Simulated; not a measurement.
# Ru4Y4O8, a composed functional: a self-consistent calculation at fixed positions

Program: an electronic-structure code (development build), plane waves with its own PAW datasets. The cell is a known structure type with other elements put in, at an estimated volume. It was generated, and needn't be a real material.

## Input

Lengths are in Å, energies in eV and positions fractional. Keys for the starting density, mixing and convergence are left out.

```yaml
crystal:
  lattice:
    - [6.265684, 0.0, 0.0]
    - [0.0, 6.332232, 0.0]
    - [-3.062906, 0.0, 5.571402]
  atoms:
    - { symbol: Ru, position: [0.25, 0.625, 0.0] }
    - { symbol: Ru, position: [0.75, 0.125, 0.5] }
    - { symbol: Ru, position: [0.75, 0.375, 0.0] }
    - { symbol: Ru, position: [0.25, 0.875, 0.5] }
    - { symbol: "Y", position: [0.25, 0.125, 0.0] }
    - { symbol: "Y", position: [0.75, 0.625, 0.5] }
    - { symbol: "Y", position: [0.75, 0.875, 0.0] }
    - { symbol: "Y", position: [0.25, 0.375, 0.5] }
    - { symbol: O, position: [0.0, 0.15, 0.2] }
    - { symbol: O, position: [0.0, 0.65, 0.3] }
    - { symbol: O, position: [0.0, 0.85, 0.8] }
    - { symbol: O, position: [0.0, 0.35, 0.7] }
    - { symbol: O, position: [0.45, 0.1, 0.75] }
    - { symbol: O, position: [0.55, 0.6, 0.75] }
    - { symbol: O, position: [0.55, 0.9, 0.25] }
    - { symbol: O, position: [0.45, 0.4, 0.25] }
kpoints:
  mp_grid: { grid: [4, 3, 3], shift: [0.5, 0.0, 0.0] }
magnetization:
  spin_polarized: false
scf:
  occupations: { method: fermi_dirac }
  lower_state_search: "off"
hamiltonian:
  pseudopotentials: { kind: paw }
  xc: { exchange: r2scan, correlation: pbesol }
basis:
  ecutwfc: 500
```

## Result

- Free energy: -43627.4889 eV per cell, -2726.7181 eV per atom (its zero depends on the PAW datasets)
- Energy extrapolated to zero smearing: -43627.2192 eV per cell
- Valence electrons: 156
- k-points at the start of the run: 12
- Spin: not polarised

Electrons near each atom are the smooth valence density's integral over a sphere (radii in Å: Ru 1.40, Y 1.40, O 0.95). The spheres may overlap, only waves up to 11 Å⁻¹ are summed, and the values aren't ionic charges.

| Atom | Electrons |
|---|---|
| Ru 1 | 15.03 |
| Ru 2 | 15.03 |
| Ru 3 | 15.03 |
| Ru 4 | 15.03 |
| Y 5 | 8.96 |
| Y 6 | 8.96 |
| Y 7 | 8.96 |
| Y 8 | 8.96 |
| O 9 | 5.75 |
| O 10 | 5.75 |
| O 11 | 5.75 |
| O 12 | 5.75 |
| O 13 | 5.75 |
| O 14 | 5.75 |
| O 15 | 5.75 |
| O 16 | 5.75 |

Long-wave Fourier components of the smooth valence density, as its integral over the cell times exp(-iG·r), in electrons:

| h k l | d, Å | Re | Im |
|---|---|---|---|
| 1 0 0 | 5.491 | 1.08 | 0.00 |
| 0 1 1 | 4.183 | -10.5 | 0.00 |
| 0 1 -1 | 4.183 | -10.5 | 0.00 |
| 1 1 0 | 4.148 | 10.5 | 0.00 |
| 1 -1 0 | 4.148 | -10.5 | 0.00 |
| 1 1 -1 | 4.123 | -1.42 | 0.00 |
| 1 -1 -1 | 4.123 | -1.42 | 0.00 |
| 1 0 -2 | 3.178 | 2.63 | 0.00 |
| 1 1 1 | 2.865 | 7.54 | 0.00 |
| 1 -1 1 | 2.865 | 7.54 | 0.00 |
| 1 1 -2 | 2.840 | 23.4 | 0.00 |
| 1 -1 -2 | 2.840 | -23.4 | 0.00 |
| 2 1 -1 | 2.808 | 23.1 | 0.00 |
| 2 -1 -1 | 2.808 | 23.1 | 0.00 |

This state isn't known to be the ground state.
